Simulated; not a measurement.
# Se8Ho4Rb3, r2SCAN: a self-consistent calculation at fixed positions

Program: an electronic-structure code (development build), plane waves with its own PAW datasets. The cell is a crystal's, with a point defect. It was generated, and needn't be a real material.

## Input

Lengths are in Å, energies in eV and positions fractional. Keys for the starting density, mixing and convergence are left out.

```yaml
crystal:
  lattice:
    - [4.248042, -7.279073, -0.014399]
    - [-2.014648, 1.291976, 8.129083]
    - [-4.179517, -7.23951, -0.118436]
  atoms:
    - { symbol: Se, position: [0.233559, 0.707602, 0.379552] }
    - { symbol: Se, position: [0.214512, 0.67699, 0.87903] }
    - { symbol: Se, position: [0.726551, 0.707702, 0.374499] }
    - { symbol: Se, position: [0.751222, 0.700477, 0.871463] }
    - { symbol: Se, position: [0.27724, 0.315377, 0.108804] }
    - { symbol: Se, position: [0.252327, 0.304329, 0.625713] }
    - { symbol: Se, position: [0.771873, 0.29819, 0.128564] }
    - { symbol: Se, position: [0.762756, 0.312232, 0.61271] }
    - { symbol: Ho, position: [0.984367, 0.485879, 0.253293], spin: 4.0 }
    - { symbol: Ho, position: [0.993737, 0.504771, 0.75997], spin: 4.0 }
    - { symbol: Ho, position: [0.481932, 0.503211, 0.277803], spin: 4.0 }
    - { symbol: Ho, position: [0.497101, 0.49823, 0.750379], spin: 4.0 }
    - { symbol: Rb, position: [0.007283, 0.991131, 0.500393] }
    - { symbol: Rb, position: [0.49615, 0.995819, 0.990057] }
    - { symbol: Rb, position: [0.488124, 0.987293, 0.496756] }
kpoints:
  mp_grid: { grid: [3, 3, 3], shift: [0.5, 0.0, 0.5] }
magnetization:
  spin_polarized: true
scf:
  occupations: { method: gaussian, width: 0.2604 }
hamiltonian:
  pseudopotentials: { kind: paw }
  xc: r2scan
total_charge: 1
basis:
  ecutwfc: 500
```

## Result

- Free energy: -99020.6082 eV per cell, -6601.3739 eV per atom (its zero depends on the PAW datasets)
- Energy extrapolated to zero smearing: -99020.4628 eV per cell
- Valence electrons: 238
- k-points at the start of the run: 14
- Spin: collinear

Electrons near each atom are the smooth valence density's integral over a sphere (radii in Å: Se 1.40, Ho 1.40, Rb 1.40). The spheres may overlap, only waves up to 11 Å⁻¹ are summed, and the values aren't ionic charges. The spin moments are the program's own, from other spheres that don't overlap.

| Atom | Electrons | Spin moment, μB |
|---|---|---|
| Se 1 | 15.06 | -0.10 |
| Se 2 | 15.09 | -0.12 |
| Se 3 | 15.03 | -0.12 |
| Se 4 | 15.00 | -0.16 |
| Se 5 | 15.03 | -0.14 |
| Se 6 | 15.06 | -0.12 |
| Se 7 | 15.05 | -0.11 |
| Se 8 | 15.08 | -0.10 |
| Ho 9 | 18.67 | 3.92 |
| Ho 10 | 18.72 | 3.92 |
| Ho 11 | 18.64 | 3.92 |
| Ho 12 | 18.64 | 3.92 |
| Rb 13 | 7.46 | 0.00 |
| Rb 14 | 7.44 | 0.00 |
| Rb 15 | 7.46 | 0.00 |

Long-wave Fourier components of the smooth valence density, as its integral over the cell times exp(-iG·r), in electrons:

| h k l | d, Å | Re | Im |
|---|---|---|---|
| 0 1 0 | 8.141 | -94.5 | 0.92 |
| 0 0 1 | 7.209 | -10.2 | 0.90 |
| 1 0 1 | 7.160 | -0.67 | 2.25 |
| 1 0 0 | 7.034 | -4.15 | -0.65 |
| 1 -1 0 | 6.244 | -7.82 | 1.22 |
| 1 -1 1 | 5.878 | -4.59 | 2.41 |
| 0 1 1 | 5.743 | -7.57 | -4.47 |
| 0 1 -1 | 5.107 | -5.34 | 0.67 |
| 1 1 1 | 4.985 | -16.8 | 2.17 |
| 1 1 0 | 4.716 | -7.73 | 1.79 |
| 1 0 2 | 4.178 | -6.30 | -6.06 |
| 1 0 -1 | 4.103 | -1.93 | -3.33 |
| 2 -1 1 | 4.083 | -8.74 | 6.12 |
| 2 0 1 | 4.076 | 1.45 | 4.39 |

This state isn't known to be the ground state. An open f shell has many self-consistent states, and a run often ends in a higher one.
